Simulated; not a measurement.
# SrPdSn3, a composed functional: a self-consistent calculation at fixed positions

Program: an electronic-structure code (development build), plane waves with its own PAW datasets. The cell is disordered. It was generated, and needn't be a real material.

## Input

Lengths are in Å, energies in eV and positions fractional. Keys for the starting density, mixing and convergence are left out.

```yaml
crystal:
  lattice:
    - [4.372372, -1.347298, 0.354423]
    - [0.066684, 5.562265, 0.022852]
    - [-0.439348, 0.006951, 5.674404]
  atoms:
    - { symbol: Sr, position: [0.881731, 0.406637, 0.481953] }
    - { symbol: Pd, position: [0.419739, 0.634547, 0.863178] }
    - { symbol: Sn, position: [0.578714, 0.826541, 0.331232] }
    - { symbol: Sn, position: [0.162264, 0.97877, 0.629518] }
    - { symbol: Sn, position: [0.591788, 0.195609, 0.984723] }
kpoints:
  mp_grid: { grid: [4, 4, 3], shift: [0.5, 0.0, 0.0] }
magnetization:
  spin_polarized: false
scf:
  occupations: { method: fermi_dirac }
  lower_state_search: "off"
hamiltonian:
  pseudopotentials: { kind: paw }
  xc: { exchange: r2scan, correlation: pbe }
basis:
  ecutwfc: 500
```

## Result

- Free energy: -28654.8988 eV per cell, -5730.9798 eV per atom (its zero depends on the PAW datasets)
- Energy extrapolated to zero smearing: -28654.8510 eV per cell
- Valence electrons: 70
- k-points at the start of the run: 24
- Spin: not polarised

Electrons near each atom are the smooth valence density's integral over a sphere (radii in Å: Sr 1.40, Pd 1.40, Sn 1.40). The spheres may overlap, only waves up to 11 Å⁻¹ are summed, and the values aren't ionic charges.

| Atom | Electrons |
|---|---|
| Sr 1 | 8.12 |
| Pd 2 | 17.14 |
| Sn 3 | 12.29 |
| Sn 4 | 12.30 |
| Sn 5 | 12.23 |

Long-wave Fourier components of the smooth valence density, as its integral over the cell times exp(-iG·r), in electrons:

| h k l | d, Å | Re | Im |
|---|---|---|---|
| 0 0 1 | 5.691 | 0.65 | 10.6 |
| 0 1 0 | 5.337 | 4.00 | 8.49 |
| 1 0 0 | 4.403 | -20.5 | -0.83 |
| 1 -1 0 | 3.994 | -6.66 | 7.49 |
| 0 1 1 | 3.904 | -7.38 | -7.32 |
| 0 1 -1 | 3.882 | -6.12 | -1.36 |
| 1 0 1 | 3.490 | -4.10 | 1.30 |
| 1 0 -1 | 3.475 | -32.5 | -0.29 |
| 1 -1 -1 | 3.269 | -7.32 | 0.24 |
| 1 -1 1 | 3.269 | 1.94 | 9.08 |
| 1 1 0 | 3.006 | 10.3 | -11.4 |
| 0 0 2 | 2.846 | 5.69 | 12.4 |
| 0 2 0 | 2.669 | -2.58 | -3.64 |
| 1 1 1 | 2.665 | 11.0 | 30.8 |

This state isn't known to be the ground state.
